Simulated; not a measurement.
# Er2F6, PBE: a self-consistent calculation at fixed positions

Program: an electronic-structure code (development build), plane waves with its own PAW datasets. The cell is a known structure type with other elements put in, then strained and with its atoms displaced. It was generated, and needn't be a real material.

## Input

Lengths are in Å, energies in eV and positions fractional. Keys for the starting density, mixing and convergence are left out.

```yaml
crystal:
  lattice:
    - [2.106712, 3.570541, -0.032702]
    - [-2.068407, 3.548426, 0.050663]
    - [-0.147798, 0.018385, 7.066991]
  atoms:
    - { symbol: Er, position: [0.282554, 0.31644, 0.236862] }
    - { symbol: Er, position: [0.710658, 0.707982, 0.721158] }
    - { symbol: F, position: [0.975839, 0.002729, 0.217321] }
    - { symbol: F, position: [0.013541, 0.99385, 0.768719] }
    - { symbol: F, position: [0.238988, 0.320106, 0.558794] }
    - { symbol: F, position: [0.681637, 0.677056, 0.064249] }
    - { symbol: F, position: [0.26604, 0.420183, 0.937484] }
    - { symbol: F, position: [0.611639, 0.721865, 0.408219] }
kpoints:
  mp_grid: { grid: [5, 5, 3], shift: [0.0, 0.5, 0.5] }
magnetization:
  spin_polarized: false
scf:
  occupations: { method: fermi_dirac }
  lower_state_search: "off"
hamiltonian:
  pseudopotentials: { kind: paw }
  xc: pbe
basis:
  ecutwfc: 420
```

## Result

- Free energy: -29033.2701 eV per cell, -3629.1588 eV per atom (its zero depends on the PAW datasets)
- Energy extrapolated to zero smearing: -29032.6162 eV per cell
- Valence electrons: 86
- k-points at the start of the run: 38
- Spin: not polarised

Electrons near each atom are the smooth valence density's integral over a sphere (radii in Å: Er 1.40, F 0.96). The spheres may overlap, only waves up to 11 Å⁻¹ are summed, and the values aren't ionic charges.

| Atom | Electrons |
|---|---|
| Er 1 | 19.78 |
| Er 2 | 19.78 |
| F 3 | 6.71 |
| F 4 | 6.72 |
| F 5 | 6.72 |
| F 6 | 6.67 |
| F 7 | 6.70 |
| F 8 | 6.72 |

Long-wave Fourier components of the smooth valence density, as the integral over the cell of the density times exp(-iG·r), in electrons:

| h k l | d, Å | Re | Im |
|---|---|---|---|
| 0 0 1 | 7.063 | 0.80 | -1.50 |
| 1 0 0 | 3.617 | -2.47 | -2.38 |
| 0 1 0 | 3.583 | -10.1 | 3.94 |
| 1 1 0 | 3.559 | -29.5 | -0.15 |
| 0 0 2 | 3.531 | -26.4 | -7.84 |
| 1 0 -1 | 3.263 | 22.4 | -4.78 |
| 0 1 1 | 3.245 | -22.2 | -0.47 |
| 1 1 1 | 3.186 | 14.9 | 4.76 |
| 1 0 1 | 3.177 | -16.5 | 0.84 |
| 1 1 -1 | 3.171 | -4.52 | 5.58 |
| 0 1 -1 | 3.147 | 18.3 | -2.47 |
| 1 0 -2 | 2.569 | -10.2 | -0.46 |
| 0 1 2 | 2.564 | -7.89 | 0.30 |
| 1 1 2 | 2.514 | 1.86 | 4.81 |

This state isn't known to be the ground state. Spin polarisation was switched off, and a magnetic state may lie much lower.
